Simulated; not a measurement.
# Ba2Zn2F8, a composed functional: a self-consistent calculation at fixed positions

Program: an electronic-structure code (development build), plane waves with its own PAW datasets. The cell is a known structure type with other elements put in, at an estimated volume, with no exact symmetry. It was generated, and needn't be a real material.

## Input

Lengths are in Å, energies in eV and positions fractional. Keys for the starting density, mixing and convergence are left out.

```yaml
crystal:
  lattice:
    - [4.20571898, 0.00536049, 0.06271568]
    - [2.09356833, -7.30831962, -0.15458374]
    - [-0.08735017, -0.14941815, -5.95455946]
  atoms:
    - { symbol: Ba, position: [0.840646, 0.314079, 0.548666] }
    - { symbol: Ba, position: [0.167378, 0.73096, 0.058593] }
    - { symbol: Zn, position: [0.38842, 0.198273, 0.022196] }
    - { symbol: Zn, position: [0.570144, 0.817518, 0.479642] }
    - { symbol: F, position: [0.296183, 0.374317, 0.792057] }
    - { symbol: F, position: [0.70222, 0.591447, 0.301048] }
    - { symbol: F, position: [0.350442, 0.323896, 0.266882] }
    - { symbol: F, position: [0.687734, 0.66577, 0.754501] }
    - { symbol: F, position: [0.431162, 0.056289, 0.660393] }
    - { symbol: F, position: [0.506082, 0.925303, 0.200524] }
    - { symbol: F, position: [0.889782, 0.168994, 0.961717] }
    - { symbol: F, position: [0.114171, 0.828878, 0.53045] }
kpoints:
  mp_grid: { grid: [5, 3, 3], shift: [0.5, 0.0, 0.0] }
magnetization:
  spin_polarized: false
scf:
  occupations: { method: fermi_dirac }
  lower_state_search: "off"
hamiltonian:
  pseudopotentials: { kind: paw }
  xc: { exchange: r2scan, correlation: pbesol }
basis:
  ecutwfc: 500
```

## Result

- Free energy: -25116.9739 eV per cell, -2093.0812 eV per atom (its zero depends on the PAW datasets)
- Energy extrapolated to zero smearing: -25116.9739 eV per cell
- Valence electrons: 100
- k-points at the start of the run: 23
- Spin: not polarised

Electrons near each atom are the smooth valence density's integral over a sphere (radii in Å: Ba 1.40, Zn 1.40, F 0.96). The spheres may overlap, only waves up to 11 Å⁻¹ are summed, and the values aren't ionic charges.

| Atom | Electrons |
|---|---|
| Ba 1 | 7.39 |
| Ba 2 | 7.31 |
| Zn 3 | 11.98 |
| Zn 4 | 12.08 |
| F 5 | 6.81 |
| F 6 | 6.79 |
| F 7 | 6.82 |
| F 8 | 6.76 |
| F 9 | 6.74 |
| F 10 | 6.82 |
| F 11 | 6.75 |
| F 12 | 6.75 |

Long-wave Fourier components of the smooth valence density, as its integral over the cell times exp(-iG·r), in electrons:

| h k l | d, Å | Re | Im |
|---|---|---|---|
| 0 1 0 | 7.304 | 5.97 | -0.43 |
| 0 0 1 | 5.947 | -2.80 | -0.73 |
| 0 1 1 | 4.730 | 5.02 | -18.0 |
| 0 1 -1 | 4.502 | -5.05 | -18.1 |
| 1 0 0 | 4.042 | -22.5 | -3.94 |
| 1 1 0 | 4.039 | -19.7 | -5.63 |
| 0 2 0 | 3.652 | -23.6 | 4.52 |
| 1 0 -1 | 3.411 | 2.52 | -16.1 |
| 1 1 -1 | 3.364 | 1.91 | 11.9 |
| 1 1 1 | 3.319 | 0.89 | 15.3 |
| 1 0 1 | 3.279 | 2.68 | -3.51 |
| 1 -1 0 | 3.184 | 5.43 | -4.24 |
| 0 2 1 | 3.184 | 2.20 | -18.8 |
| 1 2 0 | 3.180 | 11.7 | 0.80 |

This state isn't known to be the ground state.
